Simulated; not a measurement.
# Tl2HgAlS4, r2SCAN: a self-consistent calculation at fixed positions

Program: an electronic-structure code (development build), plane waves with its own PAW datasets. The cell is a known structure type with other elements put in, at an estimated volume. It was generated, and needn't be a real material.

## Input

Lengths are in Å, energies in eV and positions fractional. Keys for the starting density, mixing and convergence are left out.

```yaml
crystal:
  lattice:
    - [-3.888068, 3.888068, 3.31391]
    - [3.888068, -3.888068, 3.31391]
    - [3.888068, 3.888068, -3.31391]
  atoms:
    - { symbol: Tl, position: [0.5, 0.0, 0.5] }
    - { symbol: Tl, position: [0.0, 0.5, 0.5] }
    - { symbol: Hg, position: [0.5, 0.5, 0.0] }
    - { symbol: Al, position: [0.0, 0.0, 0.0] }
    - { symbol: S, position: [0.42321, 0.42321, 0.36514] }
    - { symbol: S, position: [0.57679, 0.94193, 0.0] }
    - { symbol: S, position: [0.05807, 0.05807, 0.63486] }
    - { symbol: S, position: [0.94193, 0.57679, 0.0] }
kpoints:
  mp_grid: { grid: [4, 4, 4], shift: [0.0, 0.0, 0.0] }
magnetization:
  spin_polarized: false
scf:
  occupations: { method: fermi_dirac }
  lower_state_search: "off"
hamiltonian:
  pseudopotentials: { kind: paw }
  xc: r2scan
basis:
  ecutwfc: 500
```

## Result

- Free energy: -40911.6641 eV per cell, -5113.9580 eV per atom (its zero depends on the PAW datasets)
- Energy extrapolated to zero smearing: -40911.6054 eV per cell
- Valence electrons: 73
- k-points at the start of the run: 13
- Spin: not polarised

Electrons near each atom are the smooth valence density's integral over a sphere (radii in Å: Tl 1.40, Hg 1.40, Al 1.40, S 1.32). The spheres may overlap, only waves up to 11 Å⁻¹ are summed, and the values aren't ionic charges.

| Atom | Electrons |
|---|---|
| Tl 1 | 11.13 |
| Tl 2 | 11.13 |
| Hg 3 | 18.51 |
| Al 4 | 1.70 |
| S 5 | 5.16 |
| S 6 | 5.16 |
| S 7 | 5.16 |
| S 8 | 5.16 |

Long-wave Fourier components of the smooth valence density, as its integral over the cell times exp(-iG·r), in electrons:

| h k l | d, Å | Re | Im |
|---|---|---|---|
| 1 -1 0 | 5.499 | 1.11 | 0.00 |
| 0 0 1 | 5.499 | 1.11 | 0.00 |
| 0 1 0 | 5.044 | -14.7 | 0.00 |
| 0 1 -1 | 5.044 | -14.7 | 0.00 |
| 1 0 0 | 5.044 | -14.7 | 0.00 |
| 1 0 -1 | 5.044 | -14.7 | 0.00 |
| 1 -1 1 | 3.888 | 23.2 | 0.00 |
| 1 -1 -1 | 3.888 | 23.2 | 0.00 |
| 1 1 -1 | 3.314 | 17.1 | 0.00 |
| 0 1 1 | 3.079 | -12.5 | 7.51 |
| 0 1 -2 | 3.079 | -12.5 | 7.51 |
| 1 0 1 | 3.079 | -12.5 | 7.51 |
| 1 0 -2 | 3.079 | -12.5 | 7.51 |
| 1 -2 0 | 3.079 | -12.5 | 7.51 |

This state isn't known to be the ground state.
